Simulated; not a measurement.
# TbSb, PBE: a self-consistent calculation at fixed positions

Program: an electronic-structure code (development build), plane waves with its own PAW datasets. The cell is strained, with displaced atoms. It was generated, and needn't be a real material.

## Input

Lengths are in Å, energies in eV and positions fractional. Keys for the starting density, mixing and convergence are left out.

```yaml
crystal:
  lattice:
    - [-0.006897, 3.089199, 2.997484]
    - [3.091774, -0.038478, 3.029065]
    - [3.086009, 3.115016, -0.032713]
  atoms:
    - { symbol: Tb, position: [0.546801, 0.48516, 0.506054] }
    - { symbol: Sb, position: [0.053383, 0.989788, 0.981571] }
kpoints:
  mp_grid: { grid: [5, 5, 5], shift: [0.5, 0.5, 0.5] }
magnetization:
  spin_polarized: false
scf:
  occupations: { method: fermi_dirac }
  lower_state_search: "off"
hamiltonian:
  pseudopotentials: { kind: paw }
  xc: pbe
basis:
  ecutwfc: 420
```

## Result

- Free energy: -16425.2130 eV per cell, -8212.6065 eV per atom (its zero depends on the PAW datasets)
- Energy extrapolated to zero smearing: -16424.7971 eV per cell
- Valence electrons: 34
- k-points at the start of the run: 63
- Spin: not polarised

Electrons near each atom are the smooth valence density's integral over a sphere (radii in Å: Tb 1.40, Sb 1.40). The spheres may overlap, only waves up to 11 Å⁻¹ are summed, and the values aren't ionic charges.

| Atom | Electrons |
|---|---|
| Tb 1 | 16.86 |
| Sb 2 | 13.29 |

Long-wave Fourier components of the smooth valence density, as its integral over the cell times exp(-iG·r), in electrons:

| h k l | d, Å | Re | Im |
|---|---|---|---|
| 0 1 0 | 3.586 | -2.85 | -0.57 |
| 0 0 1 | 3.577 | -2.95 | 1.69 |
| 1 0 0 | 3.537 | -2.89 | 0.43 |
| 1 1 1 | 3.527 | -2.63 | 1.51 |
| 1 0 1 | 3.121 | 20.3 | -5.90 |
| 0 1 1 | 3.092 | 20.8 | 2.29 |
| 1 1 0 | 3.029 | 20.1 | -4.73 |
| 1 -1 0 | 2.201 | 14.1 | -5.83 |
| 0 1 -1 | 2.197 | 15.1 | 0.81 |
| 1 1 2 | 2.192 | 14.8 | -2.63 |
| 1 0 -1 | 2.164 | 14.0 | -4.94 |
| 1 2 1 | 2.163 | 14.8 | -1.82 |
| 2 1 1 | 2.151 | 12.9 | -7.30 |
| 1 -1 1 | 1.888 | -1.35 | 1.44 |

This state isn't known to be the ground state.
